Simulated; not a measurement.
# Ru2GdGe2, r2SCAN +U with spin-orbit coupling: a self-consistent calculation at fixed positions

Program: an electronic-structure code (development build), plane waves with its own PAW datasets. The cell is a known structure type with other elements put in, then strained and with its atoms displaced. It was generated, and needn't be a real material.

## Input

Lengths are in Å, energies in eV and positions fractional. Keys for the starting density, mixing and convergence are left out.

```yaml
crystal:
  lattice:
    - [-0.142487, 4.399223, -0.049127]
    - [4.530886, -0.142487, 0.095233]
    - [2.085183, 2.184606, -4.993155]
  atoms:
    - { symbol: Ru, position: [0.686165, 0.224224, 0.545542], spin: 2, spin_axis: [-0.4666, 0.27099, -0.84193] }
    - { symbol: Ru, position: [0.178071, 0.731276, 0.520538], spin: 2, spin_axis: [-0.4666, 0.27099, -0.84193] }
    - { symbol: Gd, position: [0.02244, 0.031241, 0.951886], spin: 7, spin_axis: [-0.4666, 0.27099, -0.84193] }
    - { symbol: Ge, position: [0.374102, 0.336283, 0.242887] }
    - { symbol: Ge, position: [0.605923, 0.582478, 0.759544] }
kpoints:
  mp_grid: { grid: [5, 4, 4], shift: [0.5, 0.0, 0.0] }
magnetization:
  noncollinear: true
  spin_orbit: true
scf:
  occupations: { method: fermi_dirac }
hamiltonian:
  pseudopotentials: { kind: paw_fr }
  xc: r2scan
  hubbard:
    projectors: all-electron-ortho-atomic
    sites: [{ species: Gd, l: f, u_eff: 7.29 }]
basis:
  ecutwfc: 500
```

## Result

- Free energy: -29697.7333 eV per cell, -5939.5467 eV per atom (its zero depends on the PAW datasets)
- Energy extrapolated to zero smearing: -29697.6857 eV per cell
- Valence electrons: 78
- k-points at the start of the run: 80
- Spin: spinor wavefunctions
- Total spin moment of the cell: about (-3.3, 1.9, -6.0) μB

Electrons near each atom are the smooth valence density's integral over a sphere (radii in Å: Ru 1.40, Gd 1.40, Ge 1.40). The spheres may overlap, only waves up to 11 Å⁻¹ are summed, and the values aren't ionic charges. The spin moments are the program's own, under a smooth weight round each atom that overlaps its neighbours', so an atom can show some of a neighbour's spin and they needn't add up to the total.

| Atom | Electrons | Spin moment (x, y, z), μB |
|---|---|---|
| Ru 1 | 15.15 | 0.04, -0.02, 0.07 |
| Ru 2 | 15.10 | 0.02, -0.01, 0.03 |
| Gd 3 | 15.58 | -3.17, 1.84, -5.72 |
| Ge 4 | 13.07 | 0.00, 0.00, 0.00 |
| Ge 5 | 13.49 | 0.00, 0.00, 0.00 |

Eigenvalues of the Hubbard occupation matrices (spin and orbital together):

- Gd 3 4f: 0.00 0.00 0.00 0.00 0.00 0.00 0.00 1.00 1.00 1.00 1.00 1.00 1.00 1.00

Long-wave Fourier components of the smooth valence density, as its integral over the cell times exp(-iG·r), in electrons:

| h k l | d, Å | Re | Im |
|---|---|---|---|
| 0 0 1 | 5.012 | -11.1 | 9.74 |
| 0 1 0 | 4.187 | -2.35 | -6.57 |
| 0 1 1 | 4.058 | -1.83 | -2.75 |
| 1 0 1 | 4.053 | -5.55 | 0.62 |
| 1 0 0 | 3.993 | -3.45 | -2.62 |
| 1 -1 0 | 3.254 | 10.9 | -9.24 |
| 1 1 1 | 3.055 | 10.7 | -1.31 |
| 1 -1 1 | 2.788 | 27.0 | 4.82 |
| 0 1 -1 | 2.742 | 18.4 | -2.02 |
| 1 0 2 | 2.686 | 23.6 | 4.79 |
| 1 -1 -1 | 2.675 | 25.8 | 5.67 |
| 0 1 2 | 2.635 | 17.2 | 6.96 |
| 1 0 -1 | 2.634 | 20.1 | -2.61 |
| 1 1 0 | 2.625 | 23.9 | 6.44 |

This state isn't known to be the ground state.
